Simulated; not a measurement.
# Cl8Sn4, PBE with spin-orbit coupling: a self-consistent calculation at fixed positions

Program: an electronic-structure code (development build), plane waves with its own PAW datasets. The cell is strained, with displaced atoms. It was generated, and needn't be a real material.

## Input

Lengths are in Å, energies in eV and positions fractional. Keys for the starting density, mixing and convergence are left out.

```yaml
crystal:
  lattice:
    - [7.826175, -0.004229, -0.009347]
    - [-0.004997, 9.259525, 0.004574]
    - [-0.005313, 0.002201, 4.453531]
  atoms:
    - { symbol: Cl, position: [0.028807, 0.85122, 0.174913] }
    - { symbol: Cl, position: [0.037001, 0.138273, 0.763526] }
    - { symbol: Cl, position: [0.584715, 0.678902, 0.257195] }
    - { symbol: Cl, position: [0.481651, 0.370878, 0.812365] }
    - { symbol: Cl, position: [0.645919, 0.089392, 0.224918] }
    - { symbol: Cl, position: [0.331966, 0.903909, 0.791342] }
    - { symbol: Cl, position: [0.153764, 0.368197, 0.345933] }
    - { symbol: Cl, position: [0.803402, 0.566181, 0.792749] }
    - { symbol: Sn, position: [0.204412, 0.099138, 0.230337] }
    - { symbol: Sn, position: [0.701802, 0.921192, 0.669395] }
    - { symbol: Sn, position: [0.738326, 0.410209, 0.279351] }
    - { symbol: Sn, position: [0.306584, 0.602945, 0.766014] }
kpoints:
  mp_grid: { grid: [3, 2, 4], shift: [0.0, 0.5, 0.0] }
magnetization:
  noncollinear: true
  spin_orbit: true
scf:
  occupations: { method: fermi_dirac }
hamiltonian:
  pseudopotentials: { kind: paw_fr }
  xc: pbe
basis:
  ecutwfc: 420
```

## Result

- Free energy: -32750.8948 eV per cell, -2729.2412 eV per atom (its zero depends on the PAW datasets)
- Energy extrapolated to zero smearing: -32750.8946 eV per cell
- Valence electrons: 112
- k-points at the start of the run: 12
- Spin: spinor wavefunctions, with every site's spin moment under 0.01 μB

Electrons near each atom are the smooth valence density's integral over a sphere (radii in Å: Cl 1.28, Sn 1.40). The spheres may overlap, only waves up to 11 Å⁻¹ are summed, and the values aren't ionic charges.

| Atom | Electrons |
|---|---|
| Cl 1 | 6.18 |
| Cl 2 | 6.27 |
| Cl 3 | 6.18 |
| Cl 4 | 6.22 |
| Cl 5 | 6.21 |
| Cl 6 | 6.20 |
| Cl 7 | 6.21 |
| Cl 8 | 6.23 |
| Sn 9 | 12.09 |
| Sn 10 | 11.88 |
| Sn 11 | 11.93 |
| Sn 12 | 11.87 |

Long-wave Fourier components of the smooth valence density, as the integral over the cell of the density times exp(-iG·r), in electrons:

| h k l | d, Å | Re | Im |
|---|---|---|---|
| 0 1 0 | 9.259 | 1.99 | -1.03 |
| 1 0 0 | 7.826 | -5.96 | 0.75 |
| 1 -1 0 | 5.980 | 10.4 | 2.00 |
| 1 1 0 | 5.974 | 4.60 | -11.9 |
| 0 2 0 | 4.630 | 17.9 | 0.99 |
| 0 0 1 | 4.454 | 0.50 | -0.40 |
| 0 1 1 | 4.015 | -16.0 | -0.96 |
| 0 1 -1 | 4.012 | 16.5 | 3.68 |
| 1 -2 0 | 3.987 | 15.1 | 8.33 |
| 1 2 0 | 3.983 | -20.2 | 4.26 |
| 2 0 0 | 3.913 | -26.5 | -14.6 |
| 1 0 -1 | 3.875 | -4.18 | 1.64 |
| 1 0 1 | 3.867 | 4.77 | -13.9 |
| 2 -1 0 | 3.606 | 12.1 | -13.6 |

This state isn't known to be the ground state.
